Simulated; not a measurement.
# YbNi2Si2, a composed functional: a self-consistent calculation at fixed positions

Program: an electronic-structure code (development build), plane waves with its own PAW datasets. The cell is a known structure type with other elements put in, at an estimated volume. It was generated, and needn't be a real material.

## Input

Lengths are in Å, energies in eV and positions fractional. Keys for the starting density, mixing and convergence are left out.

```yaml
crystal:
  lattice:
    - [0.0, 4.030423, 0.0]
    - [4.030423, 0.0, 0.0]
    - [2.015212, 2.015212, -4.858047]
  atoms:
    - { symbol: Yb, position: [0.0, 0.0, 0.0] }
    - { symbol: Ni, position: [0.75, 0.25, 0.5] }
    - { symbol: Ni, position: [0.25, 0.75, 0.5] }
    - { symbol: Si, position: [0.375, 0.375, 0.25] }
    - { symbol: Si, position: [0.625, 0.625, 0.75] }
kpoints:
  mp_grid: { grid: [3, 3, 2], shift: [0, 0, 0] }
magnetization:
  spin_polarized: false
scf:
  occupations: { method: fermi_dirac }
hamiltonian:
  pseudopotentials: { kind: paw }
  xc:
    exchange: pbe
    correlation: pbe
    exx: [{ coeff: 0.153, omega: 0.616 }, { coeff: 0.08 }]
basis:
  ecutwfc: 420
```

## Result

The hybrid ran on the mesh above. Its free energy and density were then corrected to a 5×5×4 mesh, by adding the change that a PBE run showed between the two meshes.

- Free energy: -26746.1896 eV per cell, -5349.2379 eV per atom (its zero depends on the PAW datasets)
- Valence electrons: 68
- k-points at the start of the run: 8
- Spin: not polarised

Electrons near each atom are the smooth valence density's integral over a sphere (radii in Å: Yb 1.40, Ni 1.38, Si 1.40). The spheres may overlap, only waves up to 11 Å⁻¹ are summed, and the values aren't ionic charges.

| Atom | Electrons |
|---|---|
| Yb 1 | 22.08 |
| Ni 2 | 17.83 |
| Ni 3 | 17.83 |
| Si 4 | 3.58 |
| Si 5 | 3.58 |

Long-wave Fourier components of the smooth valence density, as its integral over the cell times exp(-iG·r), in electrons:

| h k l | d, Å | Re | Im |
|---|---|---|---|
| 0 0 1 | 4.858 | -11.8 | 0.00 |
| 0 1 0 | 3.723 | 15.9 | 0.00 |
| 0 1 1 | 3.723 | 15.9 | 0.00 |
| 1 0 0 | 3.723 | 15.9 | 0.00 |
| 1 0 1 | 3.723 | 15.9 | 0.00 |
| 1 -1 0 | 2.850 | -8.87 | 0.00 |
| 1 1 1 | 2.850 | -8.85 | 0.00 |
| 0 1 2 | 2.525 | 15.5 | 0.00 |
| 0 1 -1 | 2.525 | 15.4 | 0.00 |
| 1 0 2 | 2.525 | 15.5 | 0.00 |
| 1 0 -1 | 2.525 | 15.4 | 0.00 |
| 1 1 2 | 2.458 | 38.8 | 0.00 |
| 1 -1 1 | 2.458 | 38.8 | 0.00 |
| 1 -1 -1 | 2.458 | 38.8 | 0.00 |

This state isn't known to be the ground state.
